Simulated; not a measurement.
# Cs4N4C4S4, r2SCAN: a self-consistent calculation at fixed positions

Program: an electronic-structure code (development build), plane waves with its own PAW datasets. The cell is a known structure type with other elements put in, then strained and with its atoms displaced. It was generated, and needn't be a real material.

## Input

Lengths are in Å, energies in eV and positions fractional. Keys for the starting density, mixing and convergence are left out.

```yaml
crystal:
  lattice:
    - [6.726097, 0.042505, 0.104807]
    - [0.048377, 7.716222, 0.089233]
    - [0.104413, 0.078108, 6.671942]
  atoms:
    - { symbol: Cs, position: [0.210739, 0.990439, 0.752315] }
    - { symbol: Cs, position: [0.793175, 0.503349, 0.249323] }
    - { symbol: Cs, position: [0.781712, 0.002344, 0.255327] }
    - { symbol: Cs, position: [0.210772, 0.499712, 0.753047] }
    - { symbol: "N", position: [0.073392, 0.248833, 0.401453] }
    - { symbol: "N", position: [0.933456, 0.253904, 0.893494] }
    - { symbol: "N", position: [0.079038, 0.750417, 0.105323] }
    - { symbol: "N", position: [0.91864, 0.754756, 0.596067] }
    - { symbol: C, position: [0.20488, 0.255115, 0.281921] }
    - { symbol: C, position: [0.791591, 0.25078, 0.782684] }
    - { symbol: C, position: [0.208787, 0.73773, 0.209928] }
    - { symbol: C, position: [0.792251, 0.752643, 0.723213] }
    - { symbol: S, position: [0.385681, 0.25041, 0.08819] }
    - { symbol: S, position: [0.611964, 0.248166, 0.597346] }
    - { symbol: S, position: [0.380053, 0.75145, 0.402798] }
    - { symbol: S, position: [0.626032, 0.746714, 0.909326] }
kpoints:
  mp_grid: { grid: [3, 3, 3], shift: [0.0, 0.0, 0.5] }
magnetization:
  spin_polarized: false
scf:
  occupations: { method: cold, width: 0.0617 }
  lower_state_search: "off"
hamiltonian:
  pseudopotentials: { kind: paw }
  xc: r2scan
basis:
  ecutwfc: 500
```

## Result

- Free energy: -28918.6701 eV per cell, -1807.4169 eV per atom (its zero depends on the PAW datasets)
- Energy extrapolated to zero smearing: -28918.6701 eV per cell
- Valence electrons: 96
- k-points at the start of the run: 14
- Spin: not polarised

Electrons near each atom are the smooth valence density's integral over a sphere (radii in Å: Cs 1.40, N 1.02, C 1.06, S 1.32). The spheres may overlap, only waves up to 11 Å⁻¹ are summed, and the values aren't ionic charges.

| Atom | Electrons |
|---|---|
| Cs 1 | 6.74 |
| Cs 2 | 6.75 |
| Cs 3 | 6.74 |
| Cs 4 | 6.75 |
| N 5 | 5.34 |
| N 6 | 5.21 |
| N 7 | 5.44 |
| N 8 | 5.33 |
| C 9 | 4.70 |
| C 10 | 4.49 |
| C 11 | 4.83 |
| C 12 | 4.82 |
| S 13 | 5.51 |
| S 14 | 5.49 |
| S 15 | 5.50 |
| S 16 | 5.69 |

Long-wave Fourier components of the smooth valence density, as the integral over the cell of the density times exp(-iG·r), in electrons:

| h k l | d, Å | Re | Im |
|---|---|---|---|
| 0 1 0 | 7.714 | -0.31 | 0.49 |
| 1 0 0 | 6.723 | 11.9 | 0.00 |
| 0 0 1 | 6.668 | 0.29 | 0.10 |
| 0 1 1 | 5.103 | -0.30 | 0.45 |
| 1 1 0 | 5.099 | -0.53 | 0.59 |
| 1 -1 0 | 5.038 | -0.31 | 0.24 |
| 0 1 -1 | 4.988 | -1.03 | -0.14 |
| 1 0 1 | 4.810 | -1.14 | -0.39 |
| 1 0 -1 | 4.663 | 0.99 | -0.62 |
| 1 1 1 | 4.128 | -0.63 | 0.10 |
| 1 -1 1 | 4.036 | 0.83 | 0.26 |
| 1 -1 -1 | 4.004 | 0.05 | -0.98 |
| 1 1 -1 | 3.977 | -0.89 | -0.35 |
| 0 2 0 | 3.857 | -23.5 | 0.36 |

This state isn't known to be the ground state.
